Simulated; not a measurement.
# Ba4As2, PBE with spin-orbit coupling: a self-consistent calculation at fixed positions

Program: an electronic-structure code (development build), plane waves with its own PAW datasets. The cell is strained, with displaced atoms. It was generated, and needn't be a real material.

## Input

Lengths are in Å, energies in eV and positions fractional. Keys for the starting density, mixing and convergence are left out.

```yaml
crystal:
  lattice:
    - [-0.042394, 5.131419, 0.009124]
    - [5.226434, -0.042394, 0.000345]
    - [2.591436, 2.529074, -8.735469]
  atoms:
    - { symbol: Ba, position: [0.502177, 0.014399, 0.999926] }
    - { symbol: Ba, position: [0.007676, 0.497213, 0.002029] }
    - { symbol: Ba, position: [0.347157, 0.338468, 0.337159] }
    - { symbol: Ba, position: [0.679398, 0.639655, 0.6507] }
    - { symbol: As, position: [0.119159, 0.142873, 0.710697] }
    - { symbol: As, position: [0.884516, 0.858716, 0.264062] }
kpoints:
  mp_grid: { grid: [4, 4, 2], shift: [0.5, 0.5, 0.0] }
magnetization:
  noncollinear: true
  spin_orbit: true
scf:
  occupations: { method: fermi_dirac, width: 0.0169 }
hamiltonian:
  pseudopotentials: { kind: paw_fr }
  xc: pbe
basis:
  ecutwfc: 420
```

## Result

- Free energy: -33534.5356 eV per cell, -5589.0893 eV per atom (its zero depends on the PAW datasets)
- Energy extrapolated to zero smearing: -33534.5329 eV per cell
- Valence electrons: 70
- k-points at the start of the run: 16
- Spin: spinor wavefunctions, with every site's spin moment under 0.01 μB

Electrons near each atom are the smooth valence density's integral over a sphere (radii in Å: Ba 1.40, As 1.40). The spheres may overlap, only waves up to 11 Å⁻¹ are summed, and the values aren't ionic charges.

| Atom | Electrons |
|---|---|
| Ba 1 | 7.42 |
| Ba 2 | 7.41 |
| Ba 3 | 7.35 |
| Ba 4 | 7.34 |
| As 5 | 13.93 |
| As 6 | 13.95 |

Long-wave Fourier components of the smooth valence density, as its integral over the cell times exp(-iG·r), in electrons:

| h k l | d, Å | Re | Im |
|---|---|---|---|
| 0 0 1 | 8.740 | 3.01 | -0.82 |
| 0 1 0 | 5.007 | 8.70 | -1.28 |
| 0 1 1 | 5.007 | 12.6 | 0.20 |
| 1 0 0 | 4.928 | 12.7 | 0.10 |
| 1 0 1 | 4.918 | 8.17 | 0.91 |
| 0 0 2 | 4.370 | -16.0 | -4.19 |
| 0 1 -1 | 3.891 | -10.7 | 1.46 |
| 0 1 2 | 3.890 | -10.3 | -2.07 |
| 1 0 -1 | 3.857 | -8.71 | 0.39 |
| 1 0 2 | 3.844 | -11.7 | -3.54 |
| 1 -1 0 | 3.692 | 22.7 | -1.60 |
| 1 1 1 | 3.632 | 22.6 | 2.28 |
| 1 -1 -1 | 3.404 | -13.7 | 0.94 |
| 1 -1 1 | 3.398 | -19.1 | -0.07 |

This state isn't known to be the ground state.
